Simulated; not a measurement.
# Y3Ga3Mg2Os, PBE: a self-consistent calculation at fixed positions

Program: an electronic-structure code (development build), plane waves with its own PAW datasets. The cell is a crystal's, with a point defect. It was generated, and needn't be a real material.

## Input

Lengths are in Å, energies in eV and positions fractional. Keys for the starting density, mixing and convergence are left out.

```yaml
crystal:
  lattice:
    - [3.547979, 6.279396, -0.025718]
    - [-3.660364, 6.344282, 0.021794]
    - [-0.028893, -0.001378, 4.397315]
  atoms:
    - { symbol: "Y", position: [0.478512, 0.461215, 0.450007] }
    - { symbol: "Y", position: [0.423668, 0.022709, 0.573508] }
    - { symbol: "Y", position: [0.986922, 0.551889, 0.494806] }
    - { symbol: Ga, position: [0.357817, 0.315281, 0.000494] }
    - { symbol: Ga, position: [0.641581, 0.647261, 0.910903] }
    - { symbol: Ga, position: [0.970909, 0.985632, 0.522246] }
    - { symbol: Mg, position: [0.22244, 0.759363, 0.02816] }
    - { symbol: Mg, position: [0.730401, 0.049481, 0.970345] }
    - { symbol: Os, position: [0.996348, 0.263643, 0.982844] }
kpoints:
  mp_grid: { grid: [3, 3, 4], shift: [0.5, 0.5, 0.5] }
magnetization:
  spin_polarized: false
scf:
  occupations: { method: fermi_dirac }
  lower_state_search: "off"
hamiltonian:
  pseudopotentials: { kind: paw }
  xc: pbe
basis:
  ecutwfc: 420
```

## Result

- Free energy: -38127.7702 eV per cell, -4236.4189 eV per atom (its zero depends on the PAW datasets)
- Energy extrapolated to zero smearing: -38127.6587 eV per cell
- Valence electrons: 108
- k-points at the start of the run: 18
- Spin: not polarised

Electrons near each atom are the smooth valence density's integral over a sphere (radii in Å: Y 1.40, Ga 1.40, Mg 1.40, Os 1.40). The spheres may overlap, only waves up to 11 Å⁻¹ are summed, and the values aren't ionic charges.

| Atom | Electrons |
|---|---|
| Y 1 | 9.02 |
| Y 2 | 8.92 |
| Y 3 | 8.89 |
| Ga 4 | 12.39 |
| Ga 5 | 12.10 |
| Ga 6 | 11.96 |
| Mg 7 | 9.06 |
| Mg 8 | 9.19 |
| Os 9 | 14.52 |

Long-wave Fourier components of the smooth valence density, as its integral over the cell times exp(-iG·r), in electrons:

| h k l | d, Å | Re | Im |
|---|---|---|---|
| 1 1 0 | 6.311 | 3.90 | 0.60 |
| 0 1 0 | 6.308 | -0.54 | -8.71 |
| 1 0 0 | 6.211 | 3.25 | -2.13 |
| 0 0 1 | 4.397 | 16.5 | 9.45 |
| 1 2 0 | 3.662 | 15.2 | 16.0 |
| 0 1 1 | 3.626 | -7.45 | -4.16 |
| 1 1 -1 | 3.609 | -8.54 | -0.82 |
| 1 0 -1 | 3.609 | 0.56 | 2.16 |
| 1 1 1 | 3.606 | 4.39 | -11.7 |
| 2 1 0 | 3.606 | 14.5 | -8.42 |
| 1 -1 0 | 3.603 | 13.1 | 7.64 |
| 0 1 -1 | 3.588 | -4.53 | -12.7 |
| 1 0 1 | 3.569 | -11.9 | -1.82 |
| 2 2 0 | 3.155 | -1.63 | 11.8 |

This state isn't known to be the ground state.
